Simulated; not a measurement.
# In3Rh3Sm3, PBE: a self-consistent calculation at fixed positions

Program: an electronic-structure code (development build), plane waves with its own PAW datasets. The cell matches entry 1534768 of the Crystallography Open Database, at 1.015 times its volume per atom.

## Input

Lengths are in Å, energies in eV and positions fractional. Keys for the starting density, mixing and convergence are left out.

```yaml
crystal:
  lattice:
    - [7.54650593, 0.0, 0.0]
    - [-3.77325297, 6.53546126, 0.0]
    - [0.0, 0.0, 3.99489571]
  atoms:
    - { symbol: In, position: [0.74758, 0.0, 0.0] }
    - { symbol: In, position: [0.25242, 0.25242, 0.0] }
    - { symbol: In, position: [0.0, 0.74758, 0.0] }
    - { symbol: Rh, position: [0.0, 0.0, 0.5], spin: 1.0 }
    - { symbol: Rh, position: [0.3333, 0.6667, 0.0], spin: -1.0 }
    - { symbol: Rh, position: [0.6667, 0.3333, 0.0], spin: 1.0 }
    - { symbol: Sm, position: [0.40915, 0.0, 0.5], spin: -5.0 }
    - { symbol: Sm, position: [0.59085, 0.59085, 0.5], spin: 5.0 }
    - { symbol: Sm, position: [0.0, 0.40915, 0.5], spin: -5.0 }
kpoints:
  mp_grid: { grid: [3, 3, 5], shift: [0.0, 0.0, 0.5] }
magnetization:
  spin_polarized: true
scf:
  occupations: { method: gaussian, width: 0.0503 }
hamiltonian:
  pseudopotentials: { kind: paw }
  xc: pbe
basis:
  ecutwfc: 420
```

## Result

- Free energy: -60740.9912 eV per cell, -6748.9990 eV per atom (its zero depends on the PAW datasets)
- Energy extrapolated to zero smearing: -60740.9726 eV per cell
- Valence electrons: 138
- k-points at the start of the run: 23 (the crystal's symmetry wasn't imposed)
- Spin: collinear
- Total spin moment of the cell: about -5.7 μB

Electrons near each atom are the smooth valence density's integral over a sphere (radii in Å: In 1.40, Rh 1.40, Sm 1.40). The spheres may overlap, only waves up to 11 Å⁻¹ are summed, and the values aren't ionic charges. The spin moments are the program's own, from other spheres that don't overlap.

| Atom | Electrons | Spin moment, μB |
|---|---|---|
| In 1 | 11.61 | 0.00 |
| In 2 | 11.61 | 0.00 |
| In 3 | 11.61 | 0.00 |
| Rh 4 | 16.34 | 0.01 |
| Rh 5 | 16.26 | 0.06 |
| Rh 6 | 16.26 | 0.07 |
| Sm 7 | 13.80 | -5.50 |
| Sm 8 | 13.80 | 5.49 |
| Sm 9 | 13.80 | -5.50 |

Long-wave Fourier components of the smooth valence density, as its integral over the cell times exp(-iG·r), in electrons:

| h k l | d, Å | Re | Im |
|---|---|---|---|
| 1 -1 0 | 6.535 | 1.65 | 0.00 |
| 1 0 0 | 6.535 | 1.66 | 0.00 |
| 0 1 0 | 6.535 | 1.66 | 0.00 |
| 0 0 1 | 3.995 | 8.14 | 0.00 |
| 2 -1 0 | 3.773 | 15.3 | 2.71 |
| 1 -2 0 | 3.773 | 15.3 | -2.71 |
| 1 1 0 | 3.773 | 15.3 | -2.70 |
| 1 -1 1 | 3.409 | -8.99 | 0.00 |
| 1 -1 -1 | 3.409 | -8.99 | 0.00 |
| 1 0 1 | 3.409 | -8.98 | 0.00 |
| 1 0 -1 | 3.409 | -8.98 | 0.00 |
| 0 1 1 | 3.409 | -8.98 | 0.00 |
| 0 1 -1 | 3.409 | -8.98 | 0.00 |
| 2 -2 0 | 3.268 | 9.18 | 0.00 |

A later search on this cell and these settings reached a state 7.2 meV per atom lower, so the state above isn't the ground state. An open f shell has many self-consistent states, and a run often ends in a higher one.
